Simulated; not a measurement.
# Tb2In4, PBE +U: a self-consistent calculation at fixed positions

Program: an electronic-structure code (development build), plane waves with its own PAW datasets. The cell is a known structure type with other elements put in, at an estimated volume. It was generated, and needn't be a real material.

## Input

Lengths are in Å, energies in eV and positions fractional. Keys for the starting density, mixing and convergence are left out.

```yaml
crystal:
  lattice:
    - [9.02282356, 0.0, 0.0]
    - [-2.25570589, 3.90700146, 0.0]
    - [0.0, 0.0, 4.34256968]
  atoms:
    - { symbol: Tb, position: [0.0, 0.0, 0.0], spin: 6.0 }
    - { symbol: Tb, position: [0.5, 0.0, 0.0], spin: 6.0 }
    - { symbol: In, position: [0.16665, 0.6667, 0.5] }
    - { symbol: In, position: [0.66665, 0.6667, 0.5] }
    - { symbol: In, position: [0.3333, 0.3333, 0.5] }
    - { symbol: In, position: [0.8333, 0.3333, 0.5] }
kpoints:
  mp_grid: { grid: [3, 5, 4], shift: [0.0, 0.0, 0.5] }
magnetization:
  spin_polarized: true
scf:
  occupations: { method: fermi_dirac }
  lower_state_search: full
hamiltonian:
  pseudopotentials: { kind: paw }
  xc: pbe
  hubbard:
    projectors: all-electron-ortho-atomic
    sites: [{ species: Tb, l: f, u_eff: 2.78 }]
basis:
  ecutwfc: 420
```

## Result

- Free energy: -42279.6837 eV per cell, -7046.6139 eV per atom (its zero depends on the PAW datasets)
- Energy extrapolated to zero smearing: -42279.6221 eV per cell
- Valence electrons: 90
- k-points at the start of the run: 30 (the crystal's symmetry wasn't imposed)
- Spin: collinear
- Total spin moment of the cell: about 0.0 μB

Electrons near each atom are the smooth valence density's integral over a sphere (radii in Å: Tb 1.40, In 1.40). The spheres may overlap, only waves up to 11 Å⁻¹ are summed, and the values aren't ionic charges. The spin moments are the program's own, from other spheres that don't overlap.

| Atom | Electrons | Spin moment, μB |
|---|---|---|
| Tb 1 | 16.63 | -6.08 |
| Tb 2 | 16.63 | 6.08 |
| In 3 | 11.76 | 0.00 |
| In 4 | 11.76 | 0.00 |
| In 5 | 11.76 | 0.00 |
| In 6 | 11.76 | 0.00 |

Long-wave Fourier components of the smooth valence density, as its integral over the cell times exp(-iG·r), in electrons:

| h k l | d, Å | Re | Im |
|---|---|---|---|
| 0 0 1 | 4.343 | -10.2 | 0.00 |
| 0 1 0 | 3.907 | 8.72 | 0.00 |
| 2 0 0 | 3.907 | 8.71 | -0.01 |
| 2 -1 0 | 3.907 | 8.72 | -0.01 |
| 0 1 1 | 2.905 | 36.9 | 0.00 |
| 0 1 -1 | 2.905 | 36.9 | 0.00 |
| 2 0 1 | 2.905 | 36.9 | 0.00 |
| 2 0 -1 | 2.905 | 36.9 | 0.00 |
| 2 -1 1 | 2.905 | 36.9 | 0.00 |
| 2 -1 -1 | 2.905 | 36.9 | 0.00 |
| 2 1 0 | 2.256 | 39.7 | 0.01 |
| 2 -2 0 | 2.256 | 39.7 | 0.01 |
| 4 -1 0 | 2.256 | 39.8 | 0.01 |
| 0 0 2 | 2.171 | 38.0 | 0.00 |

This state isn't known to be the ground state. An open f shell has many self-consistent states, and a run often ends in a higher one.
